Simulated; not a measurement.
# FeSr2O3, PBE0: a self-consistent calculation at fixed positions

Program: an electronic-structure code (development build), plane waves with its own PAW datasets. The cell is a known structure type with other elements put in, at an estimated volume. It was generated, and needn't be a real material.

## Input

Lengths are in Å, energies in eV and positions fractional. Keys for the starting density, mixing and convergence are left out.

```yaml
crystal:
  lattice:
    - [0.0, 3.89513039, 0.0]
    - [3.45692615, 0.0, 0.0]
    - [1.72846308, 1.9475652, -6.28031323]
  atoms:
    - { symbol: Fe, position: [0.5, 0.0, 0.0], spin: 4.0 }
    - { symbol: Sr, position: [0.14752, 0.64752, 0.70496] }
    - { symbol: Sr, position: [0.85248, 0.35248, 0.29504] }
    - { symbol: O, position: [0.34021, 0.84021, 0.31958] }
    - { symbol: O, position: [0.65979, 0.15979, 0.68042] }
    - { symbol: O, position: [0.0, 0.0, 0.0] }
kpoints:
  mp_grid: { grid: [5, 5, 3], shift: [0, 0, 0] }
magnetization:
  spin_polarized: true
scf:
  occupations: { method: fermi_dirac, width: 0.1003 }
hamiltonian:
  pseudopotentials: { kind: paw }
  xc: pbe0
basis:
  ecutwfc: 420
```

## Result

- Free energy: -13280.9648 eV per cell, -2213.4941 eV per atom (its zero depends on the PAW datasets)
- Energy extrapolated to zero smearing: -13280.9648 eV per cell
- Valence electrons: 54
- k-points at the start of the run: 38
- Spin: collinear
- Total spin moment of the cell: about 4.0 μB

Electrons near each atom are the smooth valence density's integral over a sphere (radii in Å: Fe 1.40, Sr 1.40, O 0.95). The spheres may overlap, only waves up to 11 Å⁻¹ are summed, and the values aren't ionic charges. The spin moments are the program's own, from other spheres that don't overlap.

| Atom | Electrons | Spin moment, μB |
|---|---|---|
| Fe 1 | 15.87 | 3.38 |
| Sr 2 | 8.17 | 0.00 |
| Sr 3 | 8.17 | 0.00 |
| O 4 | 5.71 | 0.09 |
| O 5 | 5.71 | 0.09 |
| O 6 | 5.80 | 0.15 |

Long-wave Fourier components of the smooth valence density, as its integral over the cell times exp(-iG·r), in electrons:

| h k l | d, Å | Re | Im |
|---|---|---|---|
| 0 0 1 | 6.280 | 10.8 | 0.00 |
| 1 0 0 | 3.720 | -5.90 | 0.00 |
| 1 0 1 | 3.720 | -5.90 | 0.00 |
| 0 1 0 | 3.333 | 15.7 | 0.00 |
| 0 1 1 | 3.333 | 15.7 | 0.00 |
| 0 0 2 | 3.140 | 1.81 | 0.00 |
| 1 0 2 | 2.852 | -5.95 | 0.00 |
| 1 0 -1 | 2.852 | -5.95 | 0.00 |
| 0 1 2 | 2.666 | 13.8 | 0.00 |
| 0 1 -1 | 2.666 | 13.8 | 0.00 |
| 1 -1 0 | 2.586 | -22.1 | 0.00 |
| 1 1 1 | 2.586 | -22.1 | 0.00 |
| 1 -1 1 | 2.391 | -0.80 | 0.00 |
| 1 1 0 | 2.391 | -0.80 | 0.00 |

This state isn't known to be the ground state. A hybrid can settle in a wrong state on a partly filled d or f shell, so these values are doubtful.
